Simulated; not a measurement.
# InMg2, revPBE with spin-orbit coupling: a self-consistent calculation at fixed positions

Program: an electronic-structure code (development build), plane waves with its own PAW datasets. The cell is a known structure type with other elements put in, then strained and with its atoms displaced. It was generated, and needn't be a real material.

## Input

Lengths are in Å, energies in eV and positions fractional. Keys for the starting density, mixing and convergence are left out.

```yaml
crystal:
  lattice:
    - [-0.134752, 3.457181, 3.363884]
    - [3.359251, 0.024857, 3.204275]
    - [3.366472, 3.304793, 0.017636]
  atoms:
    - { symbol: In, position: [0.971037, 0.009219, 0.035124] }
    - { symbol: Mg, position: [0.291967, 0.217716, 0.217464] }
    - { symbol: Mg, position: [0.721395, 0.762597, 0.780731] }
kpoints:
  mp_grid: { grid: [5, 5, 5], shift: [0.5, 0.5, 0.0] }
magnetization:
  noncollinear: true
  spin_orbit: true
scf:
  occupations: { method: methfessel_paxton, width: 0.0559 }
hamiltonian:
  pseudopotentials: { kind: paw_fr }
  xc: revpbe
basis:
  ecutwfc: 420
```

## Result

- Free energy: -9457.2836 eV per cell, -3152.4279 eV per atom (its zero depends on the PAW datasets)
- Energy extrapolated to zero smearing: -9457.2835 eV per cell
- Valence electrons: 33
- k-points at the start of the run: 63
- Spin: spinor wavefunctions, with every site's spin moment under 0.01 μB

Electrons near each atom are the smooth valence density's integral over a sphere (radii in Å: In 1.40, Mg 1.40). The spheres may overlap, only waves up to 11 Å⁻¹ are summed, and the values aren't ionic charges.

| Atom | Electrons |
|---|---|
| In 1 | 11.63 |
| Mg 2 | 8.90 |
| Mg 3 | 8.89 |

Long-wave Fourier components of the smooth valence density, as the integral over the cell of the density times exp(-iG·r), in electrons:

| h k l | d, Å | Re | Im |
|---|---|---|---|
| 1 0 0 | 4.048 | 5.76 | 1.87 |
| 1 1 1 | 3.841 | 7.21 | -0.94 |
| 0 0 1 | 3.810 | 11.9 | -1.98 |
| 0 1 0 | 3.795 | 11.2 | -0.40 |
| 0 1 1 | 3.426 | -5.91 | -3.29 |
| 1 0 1 | 3.363 | -6.48 | 0.21 |
| 1 1 0 | 3.270 | -6.49 | 0.72 |
| 1 -1 0 | 2.444 | 17.8 | 0.20 |
| 1 0 -1 | 2.415 | 17.1 | 1.78 |
| 2 1 1 | 2.408 | 18.5 | 0.30 |
| 1 1 2 | 2.358 | 17.5 | -1.43 |
| 1 2 1 | 2.319 | 17.7 | 0.17 |
| 0 1 -1 | 2.286 | 18.0 | 1.61 |
| 1 -1 -1 | 2.110 | 10.8 | 1.56 |

This state isn't known to be the ground state.
